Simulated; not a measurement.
# SnAuCe, PBE: a self-consistent calculation at fixed positions

Program: an electronic-structure code (development build), plane waves with its own PAW datasets. The cell is a known structure type with other elements put in, then strained and with its atoms displaced. It was generated, and needn't be a real material.

## Input

Lengths are in Å, energies in eV and positions fractional. Keys for the starting density, mixing and convergence are left out.

```yaml
crystal:
  lattice:
    - [-0.033441, 3.618387, 3.578226]
    - [3.568724, 0.021065, 3.523721]
    - [3.600427, 3.595584, -0.010638]
  atoms:
    - { symbol: Sn, position: [0.014384, 0.916417, 0.003739] }
    - { symbol: Au, position: [0.255344, 0.260758, 0.243829] }
    - { symbol: Ce, position: [0.526445, 0.478764, 0.519382] }
kpoints:
  mp_grid: { grid: [4, 5, 4], shift: [0.5, 0.5, 0.0] }
magnetization:
  spin_polarized: false
scf:
  occupations: { method: fermi_dirac }
  lower_state_search: "off"
hamiltonian:
  pseudopotentials: { kind: paw }
  xc: pbe
basis:
  ecutwfc: 420
```

## Result

- Free energy: -25750.8449 eV per cell, -8583.6150 eV per atom (its zero depends on the PAW datasets)
- Energy extrapolated to zero smearing: -25750.6972 eV per cell
- Valence electrons: 45
- k-points at the start of the run: 40
- Spin: not polarised

Electrons near each atom are the smooth valence density's integral over a sphere (radii in Å: Sn 1.40, Au 1.40, Ce 1.40). The spheres may overlap, only waves up to 11 Å⁻¹ are summed, and the values aren't ionic charges.

| Atom | Electrons |
|---|---|
| Sn 1 | 12.21 |
| Au 2 | 17.87 |
| Ce 3 | 9.26 |

Long-wave Fourier components of the smooth valence density, as the integral over the cell of the density times exp(-iG·r), in electrons:

| h k l | d, Å | Re | Im |
|---|---|---|---|
| 1 0 0 | 4.182 | 2.89 | -14.4 |
| 0 0 1 | 4.146 | 3.97 | -14.0 |
| 1 1 1 | 4.130 | 3.45 | 19.7 |
| 0 1 0 | 4.097 | 1.08 | -10.3 |
| 0 1 1 | 3.601 | 0.68 | 4.95 |
| 1 0 1 | 3.596 | 1.53 | -2.81 |
| 1 1 0 | 3.556 | 0.95 | 5.06 |
| 1 0 -1 | 2.553 | 20.1 | -1.33 |
| 1 -1 0 | 2.545 | 18.7 | -4.61 |
| 1 1 2 | 2.544 | 19.4 | 1.47 |
| 2 1 1 | 2.544 | 19.5 | 0.18 |
| 0 1 -1 | 2.513 | 18.6 | 3.30 |
| 1 2 1 | 2.507 | 16.9 | 4.12 |
| 1 -1 -1 | 2.182 | 2.65 | 5.15 |

This state isn't known to be the ground state. Spin polarisation was switched off, and a magnetic state may lie much lower.
